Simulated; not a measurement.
# Lu2Br2O2, PBE: a self-consistent calculation at fixed positions

Program: an electronic-structure code (development build), plane waves with its own PAW datasets. The cell is strained, with displaced atoms. It was generated, and needn't be a real material.

## Input

Lengths are in Å, energies in eV and positions fractional. Keys for the starting density, mixing and convergence are left out.

```yaml
crystal:
  lattice:
    - [3.591769, 0.012853, 0.04529]
    - [0.012853, 3.771056, 0.021225]
    - [0.100502, 0.0471, 8.15837]
  atoms:
    - { symbol: Lu, position: [0.789472, 0.737767, 0.357377] }
    - { symbol: Lu, position: [0.27571, 0.293718, 0.650216] }
    - { symbol: Br, position: [0.310575, 0.24669, 0.195341] }
    - { symbol: Br, position: [0.706938, 0.744273, 0.824073] }
    - { symbol: O, position: [0.778244, 0.317038, 0.492091] }
    - { symbol: O, position: [0.182035, 0.774173, 0.511041] }
kpoints:
  mp_grid: { grid: [5, 5, 3], shift: [0.0, 0.5, 0.0] }
magnetization:
  spin_polarized: false
scf:
  occupations: { method: fermi_dirac }
  lower_state_search: "off"
hamiltonian:
  pseudopotentials: { kind: paw }
  xc: pbe
basis:
  ecutwfc: 420
```

## Result

- Free energy: -36175.9223 eV per cell, -6029.3204 eV per atom (its zero depends on the PAW datasets)
- Energy extrapolated to zero smearing: -36175.9223 eV per cell
- Valence electrons: 76
- k-points at the start of the run: 38
- Spin: not polarised

Electrons near each atom are the smooth valence density's integral over a sphere (radii in Å: Lu 1.40, Br 1.40, O 0.95). The spheres may overlap, only waves up to 11 Å⁻¹ are summed, and the values aren't ionic charges.

| Atom | Electrons |
|---|---|
| Lu 1 | 23.56 |
| Lu 2 | 23.08 |
| Br 3 | 6.21 |
| Br 4 | 6.20 |
| O 5 | 5.86 |
| O 6 | 5.85 |

Long-wave Fourier components of the smooth valence density, as its integral over the cell times exp(-iG·r), in electrons:

| h k l | d, Å | Re | Im |
|---|---|---|---|
| 0 0 1 | 8.156 | -35.1 | 0.45 |
| 0 0 2 | 4.078 | -5.98 | 1.03 |
| 0 1 0 | 3.771 | -8.09 | 1.09 |
| 1 0 0 | 3.591 | 2.06 | 0.21 |
| 0 1 1 | 3.438 | 26.6 | -4.09 |
| 0 1 -1 | 3.408 | -16.5 | 1.94 |
| 1 0 1 | 3.317 | 18.1 | -5.83 |
| 1 0 -1 | 3.257 | -27.4 | 4.87 |
| 0 1 2 | 2.784 | -33.1 | 4.69 |
| 0 1 -2 | 2.753 | 34.0 | -0.61 |
| 1 0 2 | 2.729 | -31.3 | 8.42 |
| 0 0 3 | 2.719 | 17.5 | -1.12 |
| 1 0 -2 | 2.662 | 37.6 | -4.02 |
| 1 1 0 | 2.609 | -26.4 | 8.23 |

This state isn't known to be the ground state.
